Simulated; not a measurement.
# K2LiInF6, PBE: a self-consistent calculation at fixed positions

Program: an electronic-structure code (development build), plane waves with its own PAW datasets. The cell is a known structure type with other elements put in, at an estimated volume. It was generated, and needn't be a real material.

## Input

Lengths are in Å, energies in eV and positions fractional. Keys for the starting density, mixing and convergence are left out.

```yaml
crystal:
  lattice:
    - [0.0, 4.022694, 4.022694]
    - [4.022694, 0.0, 4.022694]
    - [4.022694, 4.022694, 0.0]
  atoms:
    - { symbol: K, position: [0.25, 0.25, 0.25] }
    - { symbol: K, position: [0.75, 0.75, 0.75] }
    - { symbol: Li, position: [0.5, 0.5, 0.5] }
    - { symbol: In, position: [0.0, 0.0, 0.0] }
    - { symbol: F, position: [0.7689, 0.2311, 0.2311] }
    - { symbol: F, position: [0.2311, 0.7689, 0.2311] }
    - { symbol: F, position: [0.2311, 0.7689, 0.7689] }
    - { symbol: F, position: [0.7689, 0.2311, 0.7689] }
    - { symbol: F, position: [0.2311, 0.2311, 0.7689] }
    - { symbol: F, position: [0.7689, 0.7689, 0.2311] }
kpoints:
  mp_grid: { grid: [4, 4, 4], shift: [0.0, 0.0, 0.0] }
magnetization:
  spin_polarized: false
scf:
  occupations: { method: fermi_dirac }
  lower_state_search: "off"
hamiltonian:
  pseudopotentials: { kind: paw }
  xc: pbe
basis:
  ecutwfc: 420
```

## Result

- Free energy: -13735.4462 eV per cell, -1373.5446 eV per atom (its zero depends on the PAW datasets)
- Energy extrapolated to zero smearing: -13735.4462 eV per cell
- Valence electrons: 76
- k-points at the start of the run: 8
- Spin: not polarised

Electrons near each atom are the smooth valence density's integral over a sphere (radii in Å: K 1.40, Li 1.40, In 1.40, F 0.96). The spheres may overlap, only waves up to 11 Å⁻¹ are summed, and the values aren't ionic charges.

| Atom | Electrons |
|---|---|
| K 1 | 7.85 |
| K 2 | 7.85 |
| Li 3 | 2.83 |
| In 4 | 13.56 |
| F 5 | 6.82 |
| F 6 | 6.82 |
| F 7 | 6.82 |
| F 8 | 6.82 |
| F 9 | 6.82 |
| F 10 | 6.82 |

Long-wave Fourier components of the smooth valence density, as its integral over the cell times exp(-iG·r), in electrons:

| h k l | d, Å | Re | Im |
|---|---|---|---|
| 0 0 1 | 4.645 | 12.2 | 0.00 |
| 0 1 0 | 4.645 | 12.2 | 0.00 |
| 1 0 0 | 4.645 | 12.2 | 0.00 |
| 1 1 1 | 4.645 | 12.2 | 0.00 |
| 0 1 1 | 4.023 | 11.5 | 0.00 |
| 1 0 1 | 4.023 | 11.5 | 0.00 |
| 1 1 0 | 4.023 | 11.5 | 0.00 |
| 0 1 -1 | 2.845 | 8.46 | 0.00 |
| 1 0 -1 | 2.845 | 8.46 | 0.00 |
| 1 1 2 | 2.845 | 8.46 | 0.00 |
| 1 -1 0 | 2.845 | 8.46 | 0.00 |
| 1 2 1 | 2.845 | 8.46 | 0.00 |
| 2 1 1 | 2.845 | 8.46 | 0.00 |
| 0 1 2 | 2.426 | 3.50 | 0.00 |

This state isn't known to be the ground state.
